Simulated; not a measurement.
# Sc6RhAu2, PBE: a self-consistent calculation at fixed positions

Program: an electronic-structure code (development build), plane waves with its own PAW datasets. The cell is a known structure type with other elements put in, then strained and with its atoms displaced. It was generated, and needn't be a real material.

## Input

Lengths are in Å, energies in eV and positions fractional. Keys for the starting density, mixing and convergence are left out.

```yaml
crystal:
  lattice:
    - [3.845918, 6.375299, 0.047074]
    - [-3.59273, 6.229121, 0.023901]
    - [0.011523, 0.020377, 3.671063]
  atoms:
    - { symbol: Sc, position: [0.243195, 0.76258, 0.920986] }
    - { symbol: Sc, position: [0.745348, 0.006461, 0.964974] }
    - { symbol: Sc, position: [0.005607, 0.22982, 0.011585] }
    - { symbol: Sc, position: [0.57467, 0.418049, 0.475189] }
    - { symbol: Sc, position: [0.384952, 0.025182, 0.504656] }
    - { symbol: Sc, position: [0.010927, 0.583712, 0.487789] }
    - { symbol: Rh, position: [0.982427, 0.000738, 0.46225] }
    - { symbol: Au, position: [0.337249, 0.350594, 0.011847] }
    - { symbol: Au, position: [0.649657, 0.659576, 0.078254] }
kpoints:
  mp_grid: { grid: [3, 3, 5], shift: [0.0, 0.5, 0.5] }
magnetization:
  spin_polarized: false
scf:
  occupations: { method: fermi_dirac }
  lower_state_search: "off"
hamiltonian:
  pseudopotentials: { kind: paw }
  xc: pbe
basis:
  ecutwfc: 420
```

## Result

- Free energy: -45520.5766 eV per cell, -5057.8418 eV per atom (its zero depends on the PAW datasets)
- Energy extrapolated to zero smearing: -45520.3728 eV per cell
- Valence electrons: 121
- k-points at the start of the run: 23
- Spin: not polarised

Electrons near each atom are the smooth valence density's integral over a sphere (radii in Å: Sc 1.40, Rh 1.40, Au 1.40). The spheres may overlap, only waves up to 11 Å⁻¹ are summed, and the values aren't ionic charges.

| Atom | Electrons |
|---|---|
| Sc 1 | 9.85 |
| Sc 2 | 9.79 |
| Sc 3 | 9.86 |
| Sc 4 | 9.71 |
| Sc 5 | 9.57 |
| Sc 6 | 9.54 |
| Rh 7 | 16.64 |
| Au 8 | 18.10 |
| Au 9 | 18.00 |

Long-wave Fourier components of the smooth valence density, as its integral over the cell times exp(-iG·r), in electrons:

| h k l | d, Å | Re | Im |
|---|---|---|---|
| 1 0 0 | 6.516 | -0.14 | -2.09 |
| 1 1 0 | 6.298 | 6.65 | 1.83 |
| 0 1 0 | 6.294 | 0.49 | -1.21 |
| 2 1 0 | 3.720 | 21.5 | 3.84 |
| 1 -1 0 | 3.717 | 25.9 | 2.06 |
| 0 0 1 | 3.671 | 12.7 | -7.40 |
| 1 2 0 | 3.595 | 22.9 | 0.25 |
| 2 0 0 | 3.258 | 6.40 | 0.59 |
| 1 0 1 | 3.213 | -6.36 | 0.50 |
| 1 1 1 | 3.187 | -14.1 | 1.49 |
| 1 0 -1 | 3.183 | -19.3 | -1.85 |
| 0 1 1 | 3.172 | -11.0 | 3.43 |
| 0 1 -1 | 3.170 | -11.8 | -4.94 |
| 1 1 -1 | 3.156 | -2.76 | -2.92 |

This state isn't known to be the ground state.
